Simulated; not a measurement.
# YbNi2Sn2, PBE: a self-consistent calculation at fixed positions

Program: an electronic-structure code (development build), plane waves with its own PAW datasets. The cell is a known structure type with other elements put in, then strained and with its atoms displaced. It was generated, and needn't be a real material.

## Input

Lengths are in Å, energies in eV and positions fractional. Keys for the starting density, mixing and convergence are left out.

```yaml
crystal:
  lattice:
    - [0.038911, 4.363763, 0.017636]
    - [4.208245, 0.038911, 0.021733]
    - [2.097144, 2.179886, -5.176615]
  atoms:
    - { symbol: Yb, position: [0.962687, 0.973941, 0.010461] }
    - { symbol: Ni, position: [0.740184, 0.269522, 0.492345] }
    - { symbol: Ni, position: [0.259007, 0.767943, 0.519124] }
    - { symbol: Sn, position: [0.348326, 0.336842, 0.246599] }
    - { symbol: Sn, position: [0.625869, 0.612083, 0.770757] }
kpoints:
  mp_grid: { grid: [5, 5, 4], shift: [0.5, 0.0, 0.0] }
magnetization:
  spin_polarized: false
scf:
  occupations: { method: fermi_dirac }
  lower_state_search: "off"
hamiltonian:
  pseudopotentials: { kind: paw }
  xc: pbe
basis:
  ecutwfc: 420
```

## Result

- Free energy: -37523.8216 eV per cell, -7504.7643 eV per atom (its zero depends on the PAW datasets)
- Energy extrapolated to zero smearing: -37523.7234 eV per cell
- Valence electrons: 88
- k-points at the start of the run: 51
- Spin: not polarised

Electrons near each atom are the smooth valence density's integral over a sphere (radii in Å: Yb 1.40, Ni 1.38, Sn 1.40). The spheres may overlap, only waves up to 11 Å⁻¹ are summed, and the values aren't ionic charges.

| Atom | Electrons |
|---|---|
| Yb 1 | 22.00 |
| Ni 2 | 17.67 |
| Ni 3 | 17.73 |
| Sn 4 | 12.68 |
| Sn 5 | 12.65 |

Long-wave Fourier components of the smooth valence density, as its integral over the cell times exp(-iG·r), in electrons:

| h k l | d, Å | Re | Im |
|---|---|---|---|
| 0 0 1 | 5.196 | -10.1 | -0.28 |
| 1 0 0 | 4.035 | 3.70 | 3.37 |
| 1 0 1 | 4.011 | 6.69 | 2.62 |
| 0 1 0 | 3.914 | 5.64 | 1.03 |
| 0 1 1 | 3.886 | 0.34 | 0.52 |
| 1 1 1 | 3.057 | 4.54 | 12.6 |
| 1 -1 0 | 3.002 | 5.59 | -3.42 |
| 1 0 -1 | 2.724 | 24.6 | 6.00 |
| 1 0 2 | 2.702 | 17.1 | 1.78 |
| 0 1 -1 | 2.688 | 27.4 | 5.53 |
| 0 1 2 | 2.661 | 26.9 | 0.12 |
| 1 1 0 | 2.650 | 36.9 | 2.33 |
| 1 1 2 | 2.620 | 43.2 | -0.09 |
| 1 -1 1 | 2.601 | 41.0 | 2.05 |

This state isn't known to be the ground state.
